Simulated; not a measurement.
# In2Sm2Ag4, r2SCAN: a self-consistent calculation at fixed positions

Program: an electronic-structure code (development build), plane waves with its own PAW datasets. The cell matches entry 1509651 of the Crystallography Open Database, at 1.042 times its volume per atom.

## Input

Lengths are in Å, energies in eV and positions fractional. Keys for the starting density, mixing and convergence are left out.

```yaml
crystal:
  lattice:
    - [0.0, 7.09694889, 7.09694889]
    - [3.54847445, 0.0, 3.54847445]
    - [3.54847445, 3.54847445, 0.0]
  atoms:
    - { symbol: In, position: [0.0, 0.0, 0.0], spin: 0.0 }
    - { symbol: In, position: [0.5, 0.0, 0.0], spin: 0.0 }
    - { symbol: Sm, position: [0.25, 0.5, 0.5], spin: 5.0 }
    - { symbol: Sm, position: [0.75, 0.5, 0.5], spin: -5.0 }
    - { symbol: Ag, position: [0.125, 0.25, 0.25], spin: 0.0 }
    - { symbol: Ag, position: [0.625, 0.25, 0.25], spin: 0.0 }
    - { symbol: Ag, position: [0.375, 0.75, 0.75], spin: 0.0 }
    - { symbol: Ag, position: [0.875, 0.75, 0.75], spin: 0.0 }
kpoints:
  mp_grid: { grid: [3, 5, 5], shift: [0.5, 0.0, 0.0] }
magnetization:
  spin_polarized: true
scf:
  occupations: { method: fermi_dirac }
hamiltonian:
  pseudopotentials: { kind: paw }
  xc: r2scan
basis:
  ecutwfc: 500
```

## Result

- Free energy: -58158.5806 eV per cell, -7269.8226 eV per atom (its zero depends on the PAW datasets)
- Energy extrapolated to zero smearing: -58158.4445 eV per cell
- Valence electrons: 134
- k-points at the start of the run: 38 (the crystal's symmetry wasn't imposed)
- Spin: collinear
- Total spin moment of the cell: about 0.0 μB

Electrons near each atom are the smooth valence density's integral over a sphere (radii in Å: In 1.40, Sm 1.40, Ag 1.40). The spheres may overlap, only waves up to 11 Å⁻¹ are summed, and the values aren't ionic charges. The spin moments are the program's own, from other spheres that don't overlap.

| Atom | Electrons | Spin moment, μB |
|---|---|---|
| In 1 | 11.45 | 0.00 |
| In 2 | 11.45 | 0.00 |
| Sm 3 | 13.74 | 5.57 |
| Sm 4 | 13.74 | -5.57 |
| Ag 5 | 18.11 | 0.01 |
| Ag 6 | 18.11 | -0.01 |
| Ag 7 | 18.11 | 0.01 |
| Ag 8 | 18.11 | -0.01 |

Long-wave Fourier components of the smooth valence density, as its integral over the cell times exp(-iG·r), in electrons:

| h k l | d, Å | Re | Im |
|---|---|---|---|
| 0 0 1 | 4.097 | -3.20 | 0.00 |
| 0 1 0 | 4.097 | -3.20 | 0.00 |
| 2 1 1 | 4.097 | -3.21 | 0.00 |
| 2 0 0 | 4.097 | -3.21 | 0.00 |
| 0 1 1 | 3.549 | -19.0 | 0.00 |
| 2 0 1 | 3.549 | -19.0 | 0.00 |
| 2 1 0 | 3.549 | -19.0 | 0.00 |
| 0 1 -1 | 2.509 | 70.4 | 0.00 |
| 2 1 2 | 2.509 | 70.4 | 0.00 |
| 2 2 1 | 2.509 | 70.4 | 0.00 |
| 2 0 -1 | 2.509 | 70.4 | 0.00 |
| 2 -1 0 | 2.509 | 70.4 | 0.00 |
| 4 1 1 | 2.509 | 70.4 | 0.00 |
| 1 0 2 | 2.164 | 0.00 | 0.02 |

This state isn't known to be the ground state. An open f shell has many self-consistent states, and a run often ends in a higher one.
